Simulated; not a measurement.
# Ge4Cu2Fe4, r2SCAN: a self-consistent calculation at fixed positions

Program: an electronic-structure code (development build), plane waves with its own PAW datasets. The cell is disordered. It was generated, and needn't be a real material.

## Input

Lengths are in Å, energies in eV and positions fractional. Keys for the starting density, mixing and convergence are left out.

```yaml
crystal:
  lattice:
    - [5.443242, 1.350034, -0.340904]
    - [-0.729128, 5.173774, -0.460278]
    - [-0.144036, -0.171494, 5.067559]
  atoms:
    - { symbol: Ge, position: [0.70869, 0.570506, 0.994077] }
    - { symbol: Ge, position: [0.578888, 0.6074, 0.459753] }
    - { symbol: Cu, position: [0.550137, 0.974786, 0.807016] }
    - { symbol: Cu, position: [0.284243, 0.875749, 0.203664] }
    - { symbol: Fe, position: [0.236895, 0.356533, 0.353203] }
    - { symbol: Fe, position: [0.189937, 0.486027, 0.884379] }
    - { symbol: Fe, position: [0.046759, 0.840092, 0.594736] }
    - { symbol: Fe, position: [0.94202, 0.14852, 0.002673] }
    - { symbol: Ge, position: [0.701304, 0.96357, 0.2842] }
    - { symbol: Ge, position: [0.88394, 0.290875, 0.565562] }
kpoints:
  mp_grid: { grid: [3, 4, 4], shift: [0.5, 0.5, 0.0] }
magnetization:
  spin_polarized: false
scf:
  occupations: { method: fermi_dirac }
  lower_state_search: "off"
hamiltonian:
  pseudopotentials: { kind: paw }
  xc: r2scan
basis:
  ecutwfc: 500
```

## Result

- Free energy: -48406.3886 eV per cell, -4840.6389 eV per atom (its zero depends on the PAW datasets)
- Energy extrapolated to zero smearing: -48406.1061 eV per cell
- Valence electrons: 158
- k-points at the start of the run: 24
- Spin: not polarised

Electrons near each atom are the smooth valence density's integral over a sphere (radii in Å: Ge 1.40, Cu 1.40, Fe 1.40). The spheres may overlap, only waves up to 11 Å⁻¹ are summed, and the values aren't ionic charges.

| Atom | Electrons |
|---|---|
| Ge 1 | 13.11 |
| Ge 2 | 13.39 |
| Cu 3 | 18.53 |
| Cu 4 | 18.73 |
| Fe 5 | 15.62 |
| Fe 6 | 15.55 |
| Fe 7 | 15.57 |
| Fe 8 | 15.90 |
| Ge 9 | 13.49 |
| Ge 10 | 13.47 |

Long-wave Fourier components of the smooth valence density, as its integral over the cell times exp(-iG·r), in electrons:

| h k l | d, Å | Re | Im |
|---|---|---|---|
| 1 0 0 | 5.566 | 4.93 | -0.71 |
| 0 1 0 | 5.184 | 10.7 | 6.80 |
| 0 0 1 | 5.019 | 2.20 | -4.08 |
| 1 1 0 | 3.993 | -1.42 | -12.2 |
| 1 0 -1 | 3.895 | 9.80 | -6.51 |
| 0 1 -1 | 3.818 | 1.70 | 1.38 |
| 1 -1 0 | 3.622 | -7.13 | 29.6 |
| 1 0 1 | 3.580 | -13.2 | 6.97 |
| 0 1 1 | 3.426 | 7.54 | -6.57 |
| 1 1 -1 | 3.370 | 3.46 | 0.23 |
| 1 -1 1 | 2.966 | -11.0 | -4.47 |
| 1 1 1 | 2.926 | -16.8 | -12.4 |
| 1 -1 -1 | 2.909 | -9.77 | 19.5 |
| 2 0 0 | 2.783 | -12.3 | -19.0 |

This state isn't known to be the ground state.
